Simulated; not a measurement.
# S2Sb2F2Ca2, a composed functional: a self-consistent calculation at fixed positions

Program: an electronic-structure code (development build), plane waves with its own PAW datasets. The cell is a known structure type with other elements put in, then strained and with its atoms displaced. It was generated, and needn't be a real material.

## Input

Lengths are in Å, energies in eV and positions fractional. Keys for the starting density, mixing and convergence are left out.

```yaml
crystal:
  lattice:
    - [2.800449, 2.803243, -0.000201]
    - [2.796126, -2.798921, -0.00337]
    - [0.009056, -0.008034, -14.229186]
  atoms:
    - { symbol: S, position: [0.184501, 0.243784, 0.006139] }
    - { symbol: S, position: [0.707966, 0.721277, 0.995869] }
    - { symbol: Sb, position: [0.29594, 0.727567, 0.904963] }
    - { symbol: Sb, position: [0.733798, 0.227484, 0.083394] }
    - { symbol: F, position: [0.253801, 0.25472, 0.516525] }
    - { symbol: F, position: [0.746897, 0.766023, 0.495766] }
    - { symbol: Ca, position: [0.285976, 0.761212, 0.590879] }
    - { symbol: Ca, position: [0.784376, 0.241488, 0.389844] }
kpoints:
  mp_grid: { grid: [5, 5, 2], shift: [0.5, 0.0, 0.0] }
magnetization:
  spin_polarized: false
scf:
  occupations: { method: fermi_dirac, width: 0.0691 }
  lower_state_search: "off"
hamiltonian:
  pseudopotentials: { kind: paw }
  xc: { exchange: r2scan, correlation: pbesol }
basis:
  ecutwfc: 500
```

## Result

- Free energy: -20105.5950 eV per cell, -2513.1994 eV per atom (its zero depends on the PAW datasets)
- Energy extrapolated to zero smearing: -20105.5685 eV per cell
- Valence electrons: 76
- k-points at the start of the run: 26
- Spin: not polarised

Electrons near each atom are the smooth valence density's integral over a sphere (radii in Å: S 1.32, Sb 1.40, F 0.96, Ca 1.40). The spheres may overlap, only waves up to 11 Å⁻¹ are summed, and the values aren't ionic charges.

| Atom | Electrons |
|---|---|
| S 1 | 6.10 |
| S 2 | 6.18 |
| Sb 3 | 13.48 |
| Sb 4 | 13.68 |
| F 5 | 6.77 |
| F 6 | 6.76 |
| Ca 7 | 8.39 |
| Ca 8 | 8.23 |

Long-wave Fourier components of the smooth valence density, as its integral over the cell times exp(-iG·r), in electrons:

| h k l | d, Å | Re | Im |
|---|---|---|---|
| 0 0 1 | 14.229 | 6.92 | 0.42 |
| 0 0 2 | 7.115 | 40.3 | 0.37 |
| 0 0 3 | 4.743 | -2.02 | 1.87 |
| 1 0 0 | 3.962 | -4.02 | 0.46 |
| 0 1 0 | 3.956 | 0.75 | -0.06 |
| 1 0 1 | 3.817 | 16.4 | -1.56 |
| 1 0 -1 | 3.817 | -21.3 | 4.24 |
| 0 1 1 | 3.813 | -19.6 | -2.58 |
| 0 1 -1 | 3.810 | 16.5 | 0.62 |
| 0 0 4 | 3.557 | -4.04 | -6.36 |
| 1 0 2 | 3.462 | 2.45 | 1.01 |
| 1 0 -2 | 3.462 | -5.69 | -0.42 |
| 0 1 2 | 3.460 | -7.51 | -2.34 |
| 0 1 -2 | 3.455 | 8.34 | 2.73 |

This state isn't known to be the ground state.
